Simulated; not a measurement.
# Cs2Gd2Zn2Se6, a composed functional: a self-consistent calculation at fixed positions

Program: an electronic-structure code (development build), plane waves with its own PAW datasets. The cell is strained, with displaced atoms. It was generated, and needn't be a real material.

## Input

Lengths are in Å, energies in eV and positions fractional. Keys for the starting density, mixing and convergence are left out.

```yaml
crystal:
  lattice:
    - [4.192818, -0.011808, 0.034278]
    - [2.118738, -7.816293, 0.130002]
    - [-0.090528, 0.157628, -10.833315]
  atoms:
    - { symbol: Cs, position: [0.803667, 0.513556, 0.74225] }
    - { symbol: Cs, position: [0.240196, 0.468625, 0.247635] }
    - { symbol: Gd, position: [0.029267, 0.996998, 0.999092] }
    - { symbol: Gd, position: [0.961205, 0.982601, 0.504169] }
    - { symbol: Zn, position: [0.404627, 0.100709, 0.745571] }
    - { symbol: Zn, position: [0.515772, 0.936334, 0.236763] }
    - { symbol: Se, position: [0.402538, 0.238657, 0.925889] }
    - { symbol: Se, position: [0.614854, 0.766017, 0.440936] }
    - { symbol: Se, position: [0.603651, 0.771143, 0.055579] }
    - { symbol: Se, position: [0.391949, 0.240196, 0.57989] }
    - { symbol: Se, position: [0.109242, 0.864773, 0.771433] }
    - { symbol: Se, position: [0.960166, 0.103652, 0.244993] }
kpoints:
  mp_grid: { grid: [5, 3, 2], shift: [0.5, 0.5, 0.0] }
magnetization:
  spin_polarized: false
scf:
  occupations: { method: gaussian, width: 0.2827 }
  lower_state_search: standard
hamiltonian:
  pseudopotentials: { kind: paw }
  xc: { exchange: r2scan, correlation: pbe }
basis:
  ecutwfc: 500
```

## Result

- Free energy: -69578.9983 eV per cell, -5798.2499 eV per atom (its zero depends on the PAW datasets)
- Energy extrapolated to zero smearing: -69578.8560 eV per cell
- Valence electrons: 174
- k-points at the start of the run: 16
- Spin: not polarised

Electrons near each atom are the smooth valence density's integral over a sphere (radii in Å: Cs 1.40, Gd 1.40, Zn 1.40, Se 1.40). The spheres may overlap, only waves up to 11 Å⁻¹ are summed, and the values aren't ionic charges.

| Atom | Electrons |
|---|---|
| Cs 1 | 6.72 |
| Cs 2 | 6.71 |
| Gd 3 | 15.84 |
| Gd 4 | 15.76 |
| Zn 5 | 11.69 |
| Zn 6 | 11.42 |
| Se 7 | 15.24 |
| Se 8 | 15.19 |
| Se 9 | 15.23 |
| Se 10 | 15.31 |
| Se 11 | 15.17 |
| Se 12 | 15.26 |

Long-wave Fourier components of the smooth valence density, as its integral over the cell times exp(-iG·r), in electrons:

| h k l | d, Å | Re | Im |
|---|---|---|---|
| 0 0 1 | 10.829 | 3.34 | 4.01 |
| 0 1 0 | 7.808 | 64.4 | 1.08 |
| 0 1 -1 | 6.422 | -9.64 | 3.28 |
| 0 1 1 | 6.248 | 15.9 | -3.08 |
| 0 0 2 | 5.414 | 5.93 | -0.92 |
| 0 1 -2 | 4.511 | 8.51 | 7.92 |
| 0 1 2 | 4.390 | 0.58 | 7.18 |
| 1 1 0 | 4.054 | -8.02 | -1.28 |
| 1 0 0 | 4.044 | -8.58 | -8.12 |
| 0 2 0 | 3.904 | -5.10 | 4.84 |
| 1 1 -1 | 3.826 | 19.6 | -4.75 |
| 1 0 -1 | 3.799 | -21.1 | -4.52 |
| 1 0 1 | 3.778 | 21.2 | -8.31 |
| 1 1 1 | 3.768 | -13.9 | -7.25 |

This state isn't known to be the ground state.
